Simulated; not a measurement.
# B2O6Ba2Na, a composed functional: a self-consistent calculation at fixed positions

Program: an electronic-structure code (development build), plane waves with its own PAW datasets. The cell is a crystal's, with a point defect. It was generated, and needn't be a real material.

## Input

Lengths are in Å, energies in eV and positions fractional. Keys for the starting density, mixing and convergence are left out.

```yaml
crystal:
  lattice:
    - [4.554154, 2.660985, -0.048801]
    - [4.548877, -2.651912, -0.264542]
    - [1.114194, -0.235658, -6.247705]
  atoms:
    - { symbol: B, position: [0.829564, 0.841024, 0.757284] }
    - { symbol: B, position: [0.169577, 0.174021, 0.236145] }
    - { symbol: O, position: [0.699882, 0.711583, 0.673324] }
    - { symbol: O, position: [0.301875, 0.299103, 0.312589] }
    - { symbol: Ba, position: [0.167845, 0.164886, 0.756442] }
    - { symbol: Ba, position: [0.827872, 0.833299, 0.246212] }
    - { symbol: O, position: [0.681159, 0.115691, 0.788924] }
    - { symbol: O, position: [0.891763, 0.309024, 0.211234] }
    - { symbol: O, position: [0.318644, 0.885401, 0.216448] }
    - { symbol: O, position: [0.121346, 0.687336, 0.786438] }
    - { symbol: Na, position: [0.497577, 0.492735, 0.996551] }
kpoints:
  mp_grid: { grid: [4, 4, 3], shift: [0.0, 0.5, 0.0] }
magnetization:
  spin_polarized: false
scf:
  occupations: { method: cold, width: 0.019 }
  lower_state_search: "off"
hamiltonian:
  pseudopotentials: { kind: paw }
  xc: { exchange: r2scan, correlation: pbe }
basis:
  ecutwfc: 500
```

## Result

- Free energy: -17153.1705 eV per cell, -1559.3791 eV per atom (its zero depends on the PAW datasets)
- Energy extrapolated to zero smearing: -17153.1701 eV per cell
- Valence electrons: 71
- k-points at the start of the run: 24
- Spin: not polarised

Electrons near each atom are the smooth valence density's integral over a sphere (radii in Å: B 1.15, O 0.95, Ba 1.40, Na 1.40). The spheres may overlap, only waves up to 11 Å⁻¹ are summed, and the values aren't ionic charges.

| Atom | Electrons |
|---|---|
| B 1 | 5.76 |
| B 2 | 6.04 |
| O 3 | 5.85 |
| O 4 | 5.89 |
| Ba 5 | 7.42 |
| Ba 6 | 7.43 |
| O 7 | 5.94 |
| O 8 | 5.95 |
| O 9 | 5.87 |
| O 10 | 5.89 |
| Na 11 | 8.49 |

Long-wave Fourier components of the smooth valence density, as its integral over the cell times exp(-iG·r), in electrons:

| h k l | d, Å | Re | Im |
|---|---|---|---|
| 0 0 1 | 6.191 | 9.29 | -0.05 |
| 1 0 0 | 4.590 | 0.01 | -0.35 |
| 0 1 0 | 4.521 | 1.26 | -0.38 |
| 1 1 0 | 4.453 | -2.49 | 0.69 |
| 1 1 1 | 4.039 | 4.34 | 1.22 |
| 0 1 1 | 3.997 | -10.7 | -0.90 |
| 1 0 1 | 3.760 | -10.2 | -0.69 |
| 1 0 -1 | 3.618 | 1.03 | -0.29 |
| 0 1 -1 | 3.382 | 1.42 | -1.25 |
| 1 1 -1 | 3.301 | 19.8 | -0.17 |
| 0 0 2 | 3.095 | -25.8 | -0.05 |
| 1 1 2 | 2.836 | -0.69 | 1.04 |
| 0 1 2 | 2.790 | -6.57 | 0.06 |
| 1 -1 0 | 2.650 | 6.68 | 0.56 |

This state isn't known to be the ground state.
